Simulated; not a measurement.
# S4BiIn2, PBE: a self-consistent calculation at fixed positions

Program: an electronic-structure code (development build), plane waves with its own PAW datasets. The cell is a known structure type with other elements put in, then strained and with its atoms displaced. It was generated, and needn't be a real material.

## Input

Lengths are in Å, energies in eV and positions fractional. Keys for the starting density, mixing and convergence are left out.

```yaml
crystal:
  lattice:
    - [0.070107, 5.428543, -0.022766]
    - [5.562745, 0.070107, 0.033828]
    - [2.7818, 2.772628, -5.622124]
  atoms:
    - { symbol: S, position: [0.406765, 0.417885, 0.68064] }
    - { symbol: S, position: [0.559446, 0.077424, 0.269339] }
    - { symbol: S, position: [0.858469, 0.871876, 0.764475] }
    - { symbol: S, position: [0.080811, 0.620254, 0.285082] }
    - { symbol: Bi, position: [0.027366, 0.94092, 0.031268] }
    - { symbol: In, position: [0.791335, 0.257138, 0.479759] }
    - { symbol: In, position: [0.497716, 0.485531, 0.024868] }
kpoints:
  mp_grid: { grid: [4, 4, 3], shift: [0.5, 0.5, 0.5] }
magnetization:
  spin_polarized: false
scf:
  occupations: { method: fermi_dirac }
  lower_state_search: "off"
hamiltonian:
  pseudopotentials: { kind: paw }
  xc: pbe
basis:
  ecutwfc: 420
```

## Result

- Free energy: -27197.2980 eV per cell, -3885.3283 eV per atom (its zero depends on the PAW datasets)
- Energy extrapolated to zero smearing: -27197.2504 eV per cell
- Valence electrons: 65
- k-points at the start of the run: 24
- Spin: not polarised

Electrons near each atom are the smooth valence density's integral over a sphere (radii in Å: S 1.32, Bi 1.40, In 1.40). The spheres may overlap, only waves up to 11 Å⁻¹ are summed, and the values aren't ionic charges.

| Atom | Electrons |
|---|---|
| S 1 | 5.31 |
| S 2 | 5.33 |
| S 3 | 5.47 |
| S 4 | 6.06 |
| Bi 5 | 13.26 |
| In 6 | 11.86 |
| In 7 | 11.58 |

Long-wave Fourier components of the smooth valence density, as its integral over the cell times exp(-iG·r), in electrons:

| h k l | d, Å | Re | Im |
|---|---|---|---|
| 0 0 1 | 5.627 | 8.49 | -5.59 |
| 0 1 0 | 5.010 | -0.07 | -5.11 |
| 0 1 1 | 4.961 | 2.07 | 12.3 |
| 1 0 1 | 4.905 | -1.03 | -11.3 |
| 1 0 0 | 4.872 | 2.33 | 8.14 |
| 1 1 1 | 3.935 | 9.32 | 3.56 |
| 1 -1 0 | 3.835 | 8.71 | -4.58 |
| 1 1 0 | 3.228 | 22.0 | 10.9 |
| 1 1 2 | 3.221 | 26.1 | -15.1 |
| 1 -1 1 | 3.191 | 20.3 | 3.33 |
| 1 -1 -1 | 3.148 | 24.4 | -15.7 |
| 0 1 -1 | 3.128 | 2.39 | 11.3 |
| 1 0 2 | 3.098 | -1.70 | 7.30 |
| 0 1 2 | 3.092 | -0.48 | -5.54 |

This state isn't known to be the ground state.
